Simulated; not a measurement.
# C4K2Cu2, PBE with spin-orbit coupling: a self-consistent calculation at fixed positions

Program: an electronic-structure code (development build), plane waves with its own PAW datasets. The cell is strained, with displaced atoms. It was generated, and needn't be a real material.

## Input

Lengths are in Å, energies in eV and positions fractional. Keys for the starting density, mixing and convergence are left out.

```yaml
crystal:
  lattice:
    - [4.969635, -0.001474, 0.001502]
    - [-0.001474, 4.961605, 0.004339]
    - [0.002327, 0.006724, 7.693995]
  atoms:
    - { symbol: C, position: [0.138098, 0.502184, 0.498372] }
    - { symbol: C, position: [0.494177, 0.149286, 0.994736] }
    - { symbol: C, position: [0.893173, 0.485216, 0.502787] }
    - { symbol: C, position: [0.498046, 0.871214, 0.99081] }
    - { symbol: K, position: [0.98464, 0.042657, 0.253679] }
    - { symbol: K, position: [0.011377, 0.961853, 0.765308] }
    - { symbol: Cu, position: [0.499897, 0.51514, 0.000878], spin: 1, spin_axis: [0.0003, 0.00087, 1.0] }
    - { symbol: Cu, position: [0.480539, 0.501936, 0.526039], spin: 1, spin_axis: [0.0003, 0.00087, 1.0] }
kpoints:
  mp_grid: { grid: [4, 4, 3], shift: [0.0, 0.5, 0.5] }
magnetization:
  noncollinear: true
  spin_orbit: true
scf:
  occupations: { method: fermi_dirac }
hamiltonian:
  pseudopotentials: { kind: paw_fr }
  xc: pbe
basis:
  ecutwfc: 420
```

## Result

- Free energy: -17327.2499 eV per cell, -2165.9062 eV per atom (its zero depends on the PAW datasets)
- Energy extrapolated to zero smearing: -17327.2498 eV per cell
- Valence electrons: 72
- k-points at the start of the run: 48
- Spin: spinor wavefunctions, with every site's spin moment under 0.01 μB

Electrons near each atom are the smooth valence density's integral over a sphere (radii in Å: C 1.06, K 1.40, Cu 1.40). The spheres may overlap, only waves up to 11 Å⁻¹ are summed, and the values aren't ionic charges.

| Atom | Electrons |
|---|---|
| C 1 | 4.53 |
| C 2 | 4.03 |
| C 3 | 4.28 |
| C 4 | 4.09 |
| K 5 | 7.79 |
| K 6 | 7.81 |
| Cu 7 | 19.13 |
| Cu 8 | 18.92 |

Long-wave Fourier components of the smooth valence density, as its integral over the cell times exp(-iG·r), in electrons:

| h k l | d, Å | Re | Im |
|---|---|---|---|
| 0 0 1 | 7.694 | 0.76 | 3.19 |
| 1 0 0 | 4.970 | -22.1 | -2.58 |
| 0 1 0 | 4.962 | -23.1 | 1.09 |
| 1 0 1 | 4.176 | -9.17 | -0.60 |
| 1 0 -1 | 4.173 | -11.9 | 5.01 |
| 0 1 1 | 4.173 | 7.29 | -0.85 |
| 0 1 -1 | 4.167 | 13.8 | 3.92 |
| 0 0 2 | 3.847 | 30.7 | -3.35 |
| 1 -1 0 | 3.512 | 34.0 | 4.14 |
| 1 1 0 | 3.510 | 34.8 | 0.60 |
| 1 -1 -1 | 3.196 | -1.92 | -3.79 |
| 1 1 1 | 3.196 | -1.20 | -0.88 |
| 1 -1 1 | 3.194 | 4.50 | 0.66 |
| 1 1 -1 | 3.192 | 2.78 | -5.16 |

This state isn't known to be the ground state.
